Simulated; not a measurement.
# AgTlAu2, PBE0: a self-consistent calculation at fixed positions

Program: an electronic-structure code (development build), plane waves with its own PAW datasets. The cell is a known structure type with other elements put in, at an estimated volume. It was generated, and needn't be a real material.

## Input

Lengths are in Å, energies in eV and positions fractional. Keys for the starting density, mixing and convergence are left out.

```yaml
crystal:
  lattice:
    - [0.0, 3.557529, 0.0]
    - [3.557529, 0.0, 0.0]
    - [1.778765, 1.778765, -6.906326]
  atoms:
    - { symbol: Ag, position: [0.75, 0.25, 0.5] }
    - { symbol: Tl, position: [0.0, 0.0, 0.0] }
    - { symbol: Au, position: [0.369, 0.369, 0.262] }
    - { symbol: Au, position: [0.631, 0.631, 0.738] }
kpoints:
  mp_grid: { grid: [3, 3, 2], shift: [0, 0, 0] }
magnetization:
  spin_polarized: false
scf:
  occupations: { method: fermi_dirac }
hamiltonian:
  pseudopotentials: { kind: paw }
  xc: pbe0
basis:
  ecutwfc: 420
```

## Result

The hybrid ran on the mesh above. Its free energy and density were then corrected to a 5×5×3 mesh, by adding the change that a PBE run showed between the two meshes.

- Free energy: -45334.0723 eV per cell, -11333.5181 eV per atom (its zero depends on the PAW datasets)
- Valence electrons: 70
- k-points at the start of the run: 8
- Spin: not polarised

Electrons near each atom are the smooth valence density's integral over a sphere (radii in Å: Ag 1.40, Tl 1.40, Au 1.40). The spheres may overlap, only waves up to 11 Å⁻¹ are summed, and the values aren't ionic charges.

| Atom | Electrons |
|---|---|
| Ag 1 | 18.54 |
| Tl 2 | 11.25 |
| Au 3 | 17.98 |
| Au 4 | 17.98 |

Long-wave Fourier components of the smooth valence density, as its integral over the cell times exp(-iG·r), in electrons:

| h k l | d, Å | Re | Im |
|---|---|---|---|
| 0 0 1 | 6.906 | -8.75 | 0.00 |
| 0 0 2 | 3.453 | -4.23 | 0.00 |
| 0 1 0 | 3.445 | -9.91 | -13.8 |
| 0 1 1 | 3.445 | -9.91 | 13.8 |
| 1 0 0 | 3.445 | -9.91 | 13.8 |
| 1 0 1 | 3.445 | -9.91 | -13.8 |
| 0 1 2 | 2.815 | 23.7 | -12.0 |
| 0 1 -1 | 2.815 | 23.8 | 12.0 |
| 1 0 2 | 2.815 | 23.7 | 12.0 |
| 1 0 -1 | 2.815 | 23.8 | -12.0 |
| 1 -1 0 | 2.516 | 14.3 | 0.00 |
| 1 1 1 | 2.516 | 14.3 | 0.00 |
| 1 1 0 | 2.364 | 14.0 | 0.00 |
| 1 1 2 | 2.364 | 14.0 | 0.00 |

This state isn't known to be the ground state.
